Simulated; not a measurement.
# Sr2Co3Cl2O4, a composed functional: a self-consistent calculation at fixed positions

Program: an electronic-structure code (development build), plane waves with its own PAW datasets. The cell is a known structure type with other elements put in, at an estimated volume. It was generated, and needn't be a real material.

## Input

Lengths are in Å, energies in eV and positions fractional. Keys for the starting density, mixing and convergence are left out.

```yaml
crystal:
  lattice:
    - [0.0, 5.45379535, 0.0]
    - [5.45379535, 0.0, 0.0]
    - [2.72689717, 2.72689717, -6.28604278]
  atoms:
    - { symbol: Sr, position: [0.362, 0.362, 0.276] }
    - { symbol: Sr, position: [0.638, 0.638, 0.724] }
    - { symbol: Co, position: [0.5, 0.0, 0.0] }
    - { symbol: Co, position: [0.0, 0.5, 0.0] }
    - { symbol: Co, position: [0.0, 0.0, 0.0] }
    - { symbol: Cl, position: [0.75, 0.25, 0.5] }
    - { symbol: Cl, position: [0.25, 0.75, 0.5] }
    - { symbol: O, position: [0.25, 0.25, 0.0] }
    - { symbol: O, position: [0.25, 0.75, 0.0] }
    - { symbol: O, position: [0.75, 0.75, 0.0] }
    - { symbol: O, position: [0.75, 0.25, 0.0] }
kpoints:
  mp_grid: { grid: [4, 4, 3], shift: [0.5, 0.5, 0.5] }
magnetization:
  spin_polarized: false
scf:
  occupations: { method: fermi_dirac }
  lower_state_search: "off"
hamiltonian:
  pseudopotentials: { kind: paw }
  xc: { exchange: { pbe: 0.88, rpbe: 0.12 }, correlation: pbesol }
basis:
  ecutwfc: 420
```

## Result

- Free energy: -26947.2270 eV per cell, -2449.7479 eV per atom (its zero depends on the PAW datasets)
- Energy extrapolated to zero smearing: -26946.9953 eV per cell
- Valence electrons: 109
- k-points at the start of the run: 16
- Spin: not polarised

Electrons near each atom are the smooth valence density's integral over a sphere (radii in Å: Sr 1.40, Co 1.39, Cl 1.28, O 0.95). The spheres may overlap, only waves up to 11 Å⁻¹ are summed, and the values aren't ionic charges.

| Atom | Electrons |
|---|---|
| Sr 1 | 8.05 |
| Sr 2 | 8.05 |
| Co 3 | 17.19 |
| Co 4 | 17.19 |
| Co 5 | 17.19 |
| Cl 6 | 6.24 |
| Cl 7 | 6.24 |
| O 8 | 5.69 |
| O 9 | 5.69 |
| O 10 | 5.69 |
| O 11 | 5.69 |

Long-wave Fourier components of the smooth valence density, as its integral over the cell times exp(-iG·r), in electrons:

| h k l | d, Å | Re | Im |
|---|---|---|---|
| 0 0 1 | 6.286 | 55.0 | 0.00 |
| 0 1 0 | 5.003 | 5.75 | 0.00 |
| 0 1 1 | 5.003 | 5.75 | 0.00 |
| 1 0 0 | 5.003 | 5.75 | 0.00 |
| 1 0 1 | 5.003 | 5.75 | 0.00 |
| 1 1 1 | 3.856 | -11.5 | 0.00 |
| 1 -1 0 | 3.856 | -11.5 | 0.00 |
| 0 1 2 | 3.323 | 21.9 | 0.00 |
| 0 1 -1 | 3.323 | 21.9 | 0.00 |
| 1 0 2 | 3.323 | 21.9 | 0.00 |
| 1 0 -1 | 3.323 | 21.9 | 0.00 |
| 1 1 0 | 3.287 | -6.68 | 0.00 |
| 1 1 2 | 3.287 | -6.68 | 0.00 |
| 1 -1 1 | 3.287 | -6.68 | 0.00 |

This state isn't known to be the ground state.
